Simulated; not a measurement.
# SnCH4, a composed functional: a self-consistent calculation at fixed positions

Program: an electronic-structure code (development build), plane waves with its own PAW datasets. The system is an isolated atom, molecule or cluster in a periodic box.

## Input

Lengths are in Å, energies in eV and positions fractional. Keys for the starting density, mixing and convergence are left out.

```yaml
crystal:
  lattice:
    - [10.336154, 0.0, 0.0]
    - [0.0, 10.072762, 0.0]
    - [0.0, 0.0, 10.122868]
  atoms:
    - { symbol: Sn, position: [0.557400872, 0.473626576, 0.374023595], spin: 2.0 }
    - { symbol: C, position: [0.463206825, 0.431985098, 0.558316158], spin: 0.0 }
    - { symbol: H, position: [0.614702927, 0.630109417, 0.370703238], spin: 0.0 }
    - { symbol: H, position: [0.534566954, 0.39317787, 0.629296762], spin: 0.0 }
    - { symbol: H, position: [0.434300179, 0.52131367, 0.599356213], spin: 0.0 }
    - { symbol: H, position: [0.385297073, 0.369890583, 0.545074607], spin: 0.0 }
kpoints:
  mp_grid: { grid: [1, 1, 1], shift: [0, 0, 0] }
magnetization:
  spin_polarized: true
scf:
  occupations: { method: fermi_dirac, width: 0.0684 }
hamiltonian:
  pseudopotentials: { kind: paw }
  xc:
    exchange: hjs_pbesol
    correlation: pbesol
    exx: { coeff: 0.231, omega: 0.208 }
basis:
  ecutwfc: 420
```

## Result

- Free energy: -6280.9626 eV per cell, -1046.8271 eV per atom (its zero depends on the PAW datasets)
- Valence electrons: 22
- k-points at the start of the run: 1
- Spin: collinear, with every site's spin moment under 0.01 μB

Electrons near each atom are the smooth valence density's integral over a sphere (radii in Å: Sn 1.40, C 1.06, H 0.66). The spheres may overlap, only waves up to 11 Å⁻¹ are summed, and the values aren't ionic charges.

| Atom | Electrons |
|---|---|
| Sn 1 | 12.33 |
| C 2 | 4.56 |
| H 3 | 0.68 |
| H 4 | 0.84 |
| H 5 | 0.94 |
| H 6 | 0.94 |

Long-wave Fourier components of the smooth valence density, as its integral over the cell times exp(-iG·r), in electrons:

| h k l | d, Å | Re | Im |
|---|---|---|---|
| 1 0 0 | 10.336 | -19.4 | 3.67 |
| 0 0 1 | 10.123 | -15.8 | -7.24 |
| 0 1 0 | 10.073 | -19.4 | -4.26 |
| 1 0 1 | 7.232 | 18.2 | 4.29 |
| 1 0 -1 | 7.232 | 9.72 | -8.21 |
| 1 1 0 | 7.214 | 16.8 | 0.55 |
| 1 -1 0 | 7.214 | 17.7 | -7.29 |
| 0 1 1 | 7.140 | 13.9 | 10.0 |
| 0 1 -1 | 7.140 | 13.9 | -3.49 |
| 1 1 1 | 5.875 | -15.7 | -7.32 |
| 1 1 -1 | 5.875 | -8.19 | 5.07 |
| 1 -1 1 | 5.875 | -16.7 | -0.72 |
| 1 -1 -1 | 5.875 | -9.07 | 10.4 |
| 2 0 0 | 5.168 | 13.3 | -5.86 |

This state isn't known to be the ground state.
